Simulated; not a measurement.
# Na2TeC2, r2SCAN: a self-consistent calculation at fixed positions

Program: an electronic-structure code (development build), plane waves with its own PAW datasets. The cell is disordered. It was generated, and needn't be a real material.

## Input

Lengths are in Å, energies in eV and positions fractional. Keys for the starting density, mixing and convergence are left out.

```yaml
crystal:
  lattice:
    - [4.590343, 0.129704, 0.160756]
    - [-0.277835, 4.031228, 0.68355]
    - [1.019268, -0.418026, 5.44686]
  atoms:
    - { symbol: Na, position: [0.041931, 0.518583, 0.181652] }
    - { symbol: Na, position: [0.577126, 0.027734, 0.048879] }
    - { symbol: Te, position: [0.121986, 0.991489, 0.558996] }
    - { symbol: C, position: [0.908504, 0.468814, 0.748091] }
    - { symbol: C, position: [0.546198, 0.651593, 0.558955] }
kpoints:
  mp_grid: { grid: [4, 5, 4], shift: [0.0, 0.0, 0.5] }
magnetization:
  spin_polarized: false
scf:
  occupations: { method: fermi_dirac }
  lower_state_search: "off"
hamiltonian:
  pseudopotentials: { kind: paw }
  xc: r2scan
basis:
  ecutwfc: 500
```

## Result

- Free energy: -10467.5257 eV per cell, -2093.5051 eV per atom (its zero depends on the PAW datasets)
- Energy extrapolated to zero smearing: -10467.4934 eV per cell
- Valence electrons: 42
- k-points at the start of the run: 40
- Spin: not polarised

Electrons near each atom are the smooth valence density's integral over a sphere (radii in Å: Na 1.40, Te 1.40, C 1.06). The spheres may overlap, only waves up to 11 Å⁻¹ are summed, and the values aren't ionic charges.

| Atom | Electrons |
|---|---|
| Na 1 | 8.29 |
| Na 2 | 8.23 |
| Te 3 | 14.03 |
| C 4 | 3.28 |
| C 5 | 3.15 |

Long-wave Fourier components of the smooth valence density, as its integral over the cell times exp(-iG·r), in electrons:

| h k l | d, Å | Re | Im |
|---|---|---|---|
| 0 0 1 | 5.406 | -4.79 | -0.11 |
| 1 0 0 | 4.481 | 9.01 | -4.17 |
| 0 1 0 | 4.080 | 6.79 | 2.01 |
| 1 0 1 | 3.894 | -7.87 | 8.90 |
| 0 1 1 | 3.401 | -4.66 | 1.54 |
| 1 0 -1 | 3.130 | -7.54 | 8.39 |
| 0 1 -1 | 3.129 | -4.28 | -7.76 |
| 1 -1 0 | 3.098 | -6.86 | -3.45 |
| 1 1 0 | 2.942 | -5.30 | -3.27 |
| 1 1 1 | 2.841 | -6.69 | 20.2 |
| 1 -1 1 | 2.793 | -11.6 | 15.4 |
| 0 0 2 | 2.703 | 6.69 | -15.1 |
| 1 -1 -1 | 2.594 | -18.6 | -1.42 |
| 1 0 2 | 2.578 | -9.82 | -5.31 |

This state isn't known to be the ground state.
